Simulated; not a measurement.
# O8Na4Mn4, PBE +U: a self-consistent calculation at fixed positions

Program: an electronic-structure code (development build), plane waves with its own PAW datasets. The cell is strained, with displaced atoms. It was generated, and needn't be a real material.

## Input

Lengths are in Å, energies in eV and positions fractional. Keys for the starting density, mixing and convergence are left out.

```yaml
crystal:
  lattice:
    - [0.312274, 1.182938, 5.142727]
    - [5.79479, -2.86773, -0.155369]
    - [-0.062029, 5.613355, -0.230536]
  atoms:
    - { symbol: O, position: [0.784356, 0.373396, 0.280916] }
    - { symbol: O, position: [0.788471, 0.868892, 0.254266] }
    - { symbol: O, position: [0.792006, 0.354111, 0.754156] }
    - { symbol: O, position: [0.774554, 0.827045, 0.698956] }
    - { symbol: O, position: [0.237563, 0.138923, 0.240875] }
    - { symbol: O, position: [0.18411, 0.617544, 0.276985] }
    - { symbol: O, position: [0.173266, 0.104548, 0.775634] }
    - { symbol: O, position: [0.169074, 0.618837, 0.768637] }
    - { symbol: Na, position: [0.514827, 0.254886, 0.529536] }
    - { symbol: Na, position: [0.51477, 0.740723, 0.471823] }
    - { symbol: Na, position: [0.500127, 0.255298, 0.00547] }
    - { symbol: Na, position: [0.533885, 0.752932, 0.008222] }
    - { symbol: Mn, position: [0.985844, 0.990314, 0.942594], spin: 4.5 }
    - { symbol: Mn, position: [0.009537, 0.46612, 0.990364], spin: 4.5 }
    - { symbol: Mn, position: [0.000972, 0.002101, 0.508353], spin: -4.5 }
    - { symbol: Mn, position: [0.990778, 0.474895, 0.514889], spin: -4.5 }
kpoints:
  mp_grid: { grid: [4, 3, 4], shift: [0.5, 0.5, 0.0] }
magnetization:
  spin_polarized: true
scf:
  occupations: { method: fermi_dirac, width: 0.089 }
hamiltonian:
  pseudopotentials: { kind: paw }
  xc: pbe
  hubbard:
    projectors: all-electron-ortho-atomic
    sites: [{ species: Mn, l: d, u_eff: 4.72 }]
basis:
  ecutwfc: 420
```

## Result

- Free energy: -26073.8320 eV per cell, -1629.6145 eV per atom (its zero depends on the PAW datasets)
- Energy extrapolated to zero smearing: -26073.8319 eV per cell
- Valence electrons: 144
- k-points at the start of the run: 24
- Spin: collinear
- Total spin moment of the cell: about 0.0 μB

Electrons near each atom are the smooth valence density's integral over a sphere (radii in Å: O 0.95, Na 1.40, Mn 1.40). The spheres may overlap, only waves up to 11 Å⁻¹ are summed, and the values aren't ionic charges. The spin moments are the program's own, from other spheres that don't overlap.

| Atom | Electrons | Spin moment, μB |
|---|---|---|
| O 1 | 5.80 | 0.00 |
| O 2 | 5.73 | 0.03 |
| O 3 | 5.84 | -0.02 |
| O 4 | 5.78 | 0.01 |
| O 5 | 5.62 | -0.04 |
| O 6 | 5.74 | -0.02 |
| O 7 | 6.04 | 0.05 |
| O 8 | 5.81 | 0.00 |
| Na 9 | 8.81 | 0.00 |
| Na 10 | 8.97 | 0.00 |
| Na 11 | 8.78 | 0.00 |
| Na 12 | 8.75 | 0.00 |
| Mn 13 | 15.72 | 2.84 |
| Mn 14 | 15.29 | 3.14 |
| Mn 15 | 15.27 | -3.12 |
| Mn 16 | 15.89 | -3.00 |

Long-wave Fourier components of the smooth valence density, as the integral over the cell of the density times exp(-iG·r), in electrons:

| h k l | d, Å | Re | Im |
|---|---|---|---|
| 0 1 0 | 5.769 | -1.56 | -3.68 |
| 1 0 0 | 5.196 | 32.7 | 5.51 |
| 0 1 -1 | 5.024 | -1.18 | -4.88 |
| 0 0 1 | 4.939 | -2.45 | 6.01 |
| 1 -1 1 | 3.942 | 2.95 | 3.68 |
| 1 0 1 | 3.929 | -2.02 | 5.81 |
| 1 1 0 | 3.890 | -3.26 | -2.37 |
| 1 -1 0 | 3.833 | 2.24 | 2.53 |
| 1 1 -1 | 3.353 | -2.01 | -3.47 |
| 1 0 -1 | 3.309 | 0.04 | -11.9 |
| 0 2 -1 | 3.189 | -0.22 | -4.21 |
| 0 1 1 | 3.124 | 2.39 | 1.10 |
| 0 2 0 | 2.884 | 9.26 | 7.84 |
| 1 -2 1 | 2.839 | 0.38 | 2.88 |

This state isn't known to be the ground state.
